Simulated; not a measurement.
# O6Cr2, PBE with spin-orbit coupling: a self-consistent calculation at fixed positions

Program: an electronic-structure code (development build), plane waves with its own PAW datasets. The cell is strained, with displaced atoms. It was generated, and needn't be a real material.

## Input

Lengths are in Å, energies in eV and positions fractional. Keys for the starting density, mixing and convergence are left out.

```yaml
crystal:
  lattice:
    - [2.49268804, 4.3889679, -0.02740575]
    - [2.27429493, -4.26674228, -0.02389079]
    - [0.06151515, 0.00235905, -5.78308034]
  atoms:
    - { symbol: O, position: [0.14401217, 0.46918183, 0.7578742] }
    - { symbol: O, position: [0.46732912, 0.13094956, 0.24523181] }
    - { symbol: Cr, position: [0.90105276, 0.10302133, 0.74506505] }
    - { symbol: Cr, position: [0.10609052, 0.92174347, 0.24843997] }
    - { symbol: O, position: [0.88865365, 0.87813527, 0.99548836] }
    - { symbol: O, position: [0.86688216, 0.87646142, 0.49760776] }
    - { symbol: O, position: [0.65819114, 0.21105903, 0.74301352] }
    - { symbol: O, position: [0.19160516, 0.65842427, 0.25085552] }
kpoints:
  mp_grid: { grid: [4, 5, 3], shift: [0.0, 0.0, 0.5] }
magnetization:
  noncollinear: true
  spin_orbit: true
scf:
  occupations: { method: gaussian, width: 0.0198 }
hamiltonian:
  pseudopotentials: { kind: paw_fr }
  xc: pbe
basis:
  ecutwfc: 420
```

## Result

- Free energy: -10155.0754 eV per cell, -1269.3844 eV per atom (its zero depends on the PAW datasets)
- Energy extrapolated to zero smearing: -10155.0754 eV per cell
- Valence electrons: 64
- k-points at the start of the run: 31
- Spin: spinor wavefunctions, with every site's spin moment under 0.01 μB

Electrons near each atom are the smooth valence density's integral over a sphere (radii in Å: O 0.95, Cr 1.40). The spheres may overlap, only waves up to 11 Å⁻¹ are summed, and the values aren't ionic charges.

| Atom | Electrons |
|---|---|
| O 1 | 5.75 |
| O 2 | 5.73 |
| Cr 3 | 16.80 |
| Cr 4 | 16.68 |
| O 5 | 5.70 |
| O 6 | 5.70 |
| O 7 | 5.68 |
| O 8 | 5.72 |

Long-wave Fourier components of the smooth valence density, as its integral over the cell times exp(-iG·r), in electrons:

| h k l | d, Å | Re | Im |
|---|---|---|---|
| 0 0 1 | 5.782 | -0.08 | 0.08 |
| 1 -1 0 | 4.324 | 3.02 | -0.07 |
| 1 0 0 | 4.264 | 22.0 | 1.28 |
| 0 1 0 | 4.084 | 22.2 | 0.37 |
| 1 0 1 | 3.463 | -17.2 | 2.56 |
| 1 -1 -1 | 3.463 | 24.4 | -0.33 |
| 1 -1 1 | 3.463 | -24.4 | -1.38 |
| 1 0 -1 | 3.401 | 17.8 | -4.69 |
| 0 1 1 | 3.365 | 16.2 | -4.66 |
| 0 1 -1 | 3.308 | -16.6 | 5.04 |
| 0 0 2 | 2.891 | -26.3 | -0.52 |
| 2 -1 0 | 2.523 | 6.09 | 13.7 |
| 1 0 2 | 2.414 | -4.60 | 9.90 |
| 1 -2 0 | 2.412 | 6.83 | -13.7 |

This state isn't known to be the ground state.
